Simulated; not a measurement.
# Ba2Ga4O8, r2SCAN: a self-consistent calculation at fixed positions

Program: an electronic-structure code (development build), plane waves with its own PAW datasets. The cell is a known structure type with other elements put in, then strained and with its atoms displaced. It was generated, and needn't be a real material.

## Input

Lengths are in Å, energies in eV and positions fractional. Keys for the starting density, mixing and convergence are left out.

```yaml
crystal:
  lattice:
    - [5.23521, 0.000622, -0.000937]
    - [-2.617066, 4.535489, 0.000574]
    - [-0.001575, 0.000205, 8.811358]
  atoms:
    - { symbol: Ba, position: [0.993141, 0.982338, 0.254411] }
    - { symbol: Ba, position: [0.008333, 0.989918, 0.739646] }
    - { symbol: Ga, position: [0.343183, 0.666417, 0.064246] }
    - { symbol: Ga, position: [0.704311, 0.341055, 0.537726] }
    - { symbol: Ga, position: [0.333876, 0.685119, 0.454215] }
    - { symbol: Ga, position: [0.660317, 0.34289, 0.944002] }
    - { symbol: O, position: [0.32178, 0.661357, 0.244692] }
    - { symbol: O, position: [0.67629, 0.348508, 0.745617] }
    - { symbol: O, position: [0.65477, 0.992586, 0.013025] }
    - { symbol: O, position: [0.668414, 0.656925, 0.510491] }
    - { symbol: O, position: [0.011619, 0.668393, 0.001377] }
    - { symbol: O, position: [0.333385, 0.004467, 0.493066] }
    - { symbol: O, position: [0.342988, 0.347251, 0.999825] }
    - { symbol: O, position: [0.992529, 0.324086, 0.496384] }
kpoints:
  mp_grid: { grid: [4, 4, 2], shift: [0.0, 0.0, 0.0] }
magnetization:
  spin_polarized: false
scf:
  occupations: { method: fermi_dirac }
  lower_state_search: "off"
hamiltonian:
  pseudopotentials: { kind: paw }
  xc: r2scan
basis:
  ecutwfc: 500
```

## Result

- Free energy: -31649.1758 eV per cell, -2260.6554 eV per atom (its zero depends on the PAW datasets)
- Energy extrapolated to zero smearing: -31649.1758 eV per cell
- Valence electrons: 120
- k-points at the start of the run: 20
- Spin: not polarised

Electrons near each atom are the smooth valence density's integral over a sphere (radii in Å: Ba 1.40, Ga 1.40, O 0.95). The spheres may overlap, only waves up to 11 Å⁻¹ are summed, and the values aren't ionic charges.

| Atom | Electrons |
|---|---|
| Ba 1 | 7.35 |
| Ba 2 | 7.35 |
| Ga 3 | 14.80 |
| Ga 4 | 14.29 |
| Ga 5 | 13.55 |
| Ga 6 | 13.73 |
| O 7 | 5.97 |
| O 8 | 5.85 |
| O 9 | 5.81 |
| O 10 | 5.80 |
| O 11 | 5.78 |
| O 12 | 5.84 |
| O 13 | 5.86 |
| O 14 | 5.94 |

Long-wave Fourier components of the smooth valence density, as the integral over the cell of the density times exp(-iG·r), in electrons:

| h k l | d, Å | Re | Im |
|---|---|---|---|
| 0 0 1 | 8.811 | -1.48 | -1.71 |
| 0 1 0 | 4.536 | -15.7 | 2.43 |
| 1 0 0 | 4.535 | -13.4 | 0.91 |
| 1 -1 0 | 4.534 | -16.2 | -1.15 |
| 0 0 2 | 4.406 | 43.7 | -1.92 |
| 0 1 1 | 4.033 | 18.3 | -0.43 |
| 0 1 -1 | 4.033 | -21.5 | 1.87 |
| 1 0 -1 | 4.033 | 16.6 | -2.83 |
| 1 -1 -1 | 4.032 | -17.7 | -1.28 |
| 1 0 1 | 4.032 | -24.1 | -0.72 |
| 1 -1 1 | 4.031 | 23.8 | 1.89 |
| 1 0 -2 | 3.160 | -16.5 | 1.85 |
| 0 1 2 | 3.160 | -13.6 | -0.64 |
| 0 1 -2 | 3.160 | -20.5 | -1.23 |

This state isn't known to be the ground state.
